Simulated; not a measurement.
# Cu6V4O16, a composed functional: a self-consistent calculation at fixed positions

Program: an electronic-structure code (development build), plane waves with its own PAW datasets. The cell is disordered. It was generated, and needn't be a real material.

## Input

Lengths are in Å, energies in eV and positions fractional. Keys for the starting density, mixing and convergence are left out.

```yaml
crystal:
  lattice:
    - [6.00917, -0.81034, -0.702338]
    - [0.801581, 8.877259, 1.765788]
    - [-0.189596, 1.062922, 6.651893]
  atoms:
    - { symbol: Cu, position: [0.442405, 0.816204, 0.201765] }
    - { symbol: Cu, position: [0.232556, 0.061835, 0.863775] }
    - { symbol: Cu, position: [0.133775, 0.687714, 0.475432] }
    - { symbol: Cu, position: [0.117709, 0.708479, 0.934774] }
    - { symbol: Cu, position: [0.460185, 0.403181, 0.444424] }
    - { symbol: Cu, position: [0.80665, 0.966924, 0.361122] }
    - { symbol: V, position: [0.106178, 0.373189, 0.853156] }
    - { symbol: V, position: [0.288075, 0.025903, 0.452855] }
    - { symbol: V, position: [0.699534, 0.636407, 0.617953] }
    - { symbol: V, position: [0.859387, 0.410147, 0.241891] }
    - { symbol: O, position: [0.783787, 0.139278, 0.549185] }
    - { symbol: O, position: [0.700023, 0.328644, 0.76991] }
    - { symbol: O, position: [0.486515, 0.542007, 0.088276] }
    - { symbol: O, position: [0.605549, 0.0662, 0.015693] }
    - { symbol: O, position: [0.028053, 0.87914, 0.107327] }
    - { symbol: O, position: [0.369884, 0.598371, 0.799448] }
    - { symbol: O, position: [0.630708, 0.887684, 0.669574] }
    - { symbol: O, position: [0.931982, 0.939888, 0.71855] }
    - { symbol: O, position: [0.143614, 0.249658, 0.527429] }
    - { symbol: O, position: [0.851435, 0.048578, 0.88885] }
    - { symbol: O, position: [0.528719, 0.751001, 0.916795] }
    - { symbol: O, position: [0.570497, 0.426028, 0.9282] }
    - { symbol: O, position: [0.806129, 0.738265, 0.228715] }
    - { symbol: O, position: [0.031718, 0.107235, 0.105973] }
    - { symbol: O, position: [0.544805, 0.201731, 0.189303] }
    - { symbol: O, position: [0.5407, 0.14905, 0.684801] }
kpoints:
  mp_grid: { grid: [3, 2, 3], shift: [0.0, 0.0, 0.0] }
magnetization:
  spin_polarized: false
scf:
  occupations: { method: fermi_dirac, width: 0.0165 }
  lower_state_search: "off"
hamiltonian:
  pseudopotentials: { kind: paw }
  xc:
    exchange: { pbe: { weight: 1.0, kappa: 1.0, mu: 0.1748 } }
    correlation: lyp
basis:
  ecutwfc: 420
```

## Result

- Free energy: -60226.5595 eV per cell, -2316.4061 eV per atom (its zero depends on the PAW datasets)
- Energy extrapolated to zero smearing: -60226.5431 eV per cell
- Valence electrons: 262
- k-points at the start of the run: 10
- Spin: not polarised

Electrons near each atom are the smooth valence density's integral over a sphere (radii in Å: Cu 1.40, V 1.40, O 0.95). The spheres may overlap, only waves up to 11 Å⁻¹ are summed, and the values aren't ionic charges.

| Atom | Electrons |
|---|---|
| Cu 1 | 18.11 |
| Cu 2 | 18.16 |
| Cu 3 | 18.11 |
| Cu 4 | 18.01 |
| Cu 5 | 18.04 |
| Cu 6 | 18.10 |
| V 7 | 11.38 |
| V 8 | 11.37 |
| V 9 | 11.42 |
| V 10 | 11.34 |
| O 11 | 5.25 |
| O 12 | 5.30 |
| O 13 | 5.35 |
| O 14 | 5.27 |
| O 15 | 5.31 |
| O 16 | 5.37 |
| O 17 | 5.33 |
| O 18 | 5.33 |
| O 19 | 5.38 |
| O 20 | 5.22 |
| O 21 | 5.28 |
| O 22 | 5.30 |
| O 23 | 5.31 |
| O 24 | 5.37 |
| O 25 | 5.27 |
| O 26 | 5.29 |

Long-wave Fourier components of the smooth valence density, as its integral over the cell times exp(-iG·r), in electrons:

| h k l | d, Å | Re | Im |
|---|---|---|---|
| 0 1 0 | 8.534 | 20.4 | 20.2 |
| 0 0 1 | 6.258 | -2.65 | -0.14 |
| 0 1 1 | 6.131 | 18.3 | 0.83 |
| 1 0 0 | 6.023 | -5.53 | -9.39 |
| 1 -1 0 | 4.945 | 3.07 | -4.85 |
| 1 1 0 | 4.897 | 23.1 | 12.0 |
| 1 0 -1 | 4.705 | -8.58 | -22.5 |
| 1 -1 -1 | 4.670 | -21.7 | -6.22 |
| 0 1 -1 | 4.388 | -7.37 | 11.1 |
| 0 2 0 | 4.267 | 5.05 | -1.86 |
| 0 2 1 | 4.258 | 25.3 | -3.25 |
| 1 0 1 | 4.048 | 21.9 | -4.17 |
| 1 1 1 | 4.000 | 5.60 | -28.4 |
| 1 1 -1 | 3.727 | 3.24 | -18.0 |

This state isn't known to be the ground state.
